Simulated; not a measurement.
# H8Cl2N4Zn, PBE: a self-consistent calculation at fixed positions

Program: an electronic-structure code (development build), plane waves with its own PAW datasets. The cell is strained, with displaced atoms. It was generated, and needn't be a real material.

## Input

Lengths are in Å, energies in eV and positions fractional. Keys for the starting density, mixing and convergence are left out.

```yaml
crystal:
  lattice:
    - [4.370248, 3.867575, -0.019765]
    - [4.325867, -3.817198, 0.02691]
    - [1.066469, 0.029647, -3.849297]
  atoms:
    - { symbol: H, position: [0.325285, 0.995089, 0.459732] }
    - { symbol: H, position: [0.994099, 0.677586, 0.532805] }
    - { symbol: H, position: [0.664672, 0.000306, 0.548203] }
    - { symbol: H, position: [0.988702, 0.334247, 0.442749] }
    - { symbol: Cl, position: [0.280147, 0.283389, 0.007639] }
    - { symbol: Cl, position: [0.725488, 0.707124, 0.008054] }
    - { symbol: "N", position: [0.244375, 0.84801, 0.611882] }
    - { symbol: "N", position: [0.141136, 0.754092, 0.387024] }
    - { symbol: "N", position: [0.754595, 0.142768, 0.375432] }
    - { symbol: "N", position: [0.850894, 0.232289, 0.609386] }
    - { symbol: H, position: [0.39009, 0.718211, 0.667968] }
    - { symbol: H, position: [0.25988, 0.606464, 0.32042] }
    - { symbol: H, position: [0.604166, 0.262629, 0.329201] }
    - { symbol: H, position: [0.727222, 0.38305, 0.662884] }
    - { symbol: Zn, position: [0.985766, 0.006867, 0.008329] }
kpoints:
  mp_grid: { grid: [3, 3, 5], shift: [0.5, 0.0, 0.5] }
magnetization:
  spin_polarized: false
scf:
  occupations: { method: fermi_dirac }
  lower_state_search: "off"
hamiltonian:
  pseudopotentials: { kind: paw }
  xc: pbe
basis:
  ecutwfc: 420
```

## Result

- Free energy: -7145.1694 eV per cell, -476.3446 eV per atom (its zero depends on the PAW datasets)
- Energy extrapolated to zero smearing: -7145.1694 eV per cell
- Valence electrons: 54
- k-points at the start of the run: 23
- Spin: not polarised

Electrons near each atom are the smooth valence density's integral over a sphere (radii in Å: H 0.66, Cl 1.28, N 1.02, Zn 1.40). The spheres may overlap, only waves up to 11 Å⁻¹ are summed, and the values aren't ionic charges.

| Atom | Electrons |
|---|---|
| H 1 | 0.93 |
| H 2 | 0.96 |
| H 3 | 0.87 |
| H 4 | 0.86 |
| Cl 5 | 6.26 |
| Cl 6 | 6.27 |
| N 7 | 5.51 |
| N 8 | 5.56 |
| N 9 | 5.55 |
| N 10 | 5.52 |
| H 11 | 0.84 |
| H 12 | 0.88 |
| H 13 | 0.87 |
| H 14 | 0.86 |
| Zn 15 | 11.65 |

Long-wave Fourier components of the smooth valence density, as its integral over the cell times exp(-iG·r), in electrons:

| h k l | d, Å | Re | Im |
|---|---|---|---|
| 1 0 0 | 5.687 | 13.8 | 1.11 |
| 0 1 0 | 5.642 | 13.2 | -0.31 |
| 1 1 0 | 4.191 | 14.7 | 1.12 |
| 0 0 1 | 3.850 | 3.36 | -1.35 |
| 1 -1 0 | 3.842 | 3.85 | 0.99 |
| 1 0 1 | 3.512 | 4.47 | 0.18 |
| 0 1 1 | 3.467 | 3.41 | -1.04 |
| 1 1 1 | 3.308 | -0.64 | 0.08 |
| 0 1 -1 | 2.955 | 3.22 | -0.26 |
| 1 0 -1 | 2.940 | 3.23 | 1.36 |
| 2 0 0 | 2.843 | -6.51 | 1.53 |
| 0 2 0 | 2.821 | -6.12 | -1.70 |
| 1 -1 1 | 2.736 | 22.6 | 0.32 |
| 1 -1 -1 | 2.703 | 22.3 | 1.24 |

This state isn't known to be the ground state.
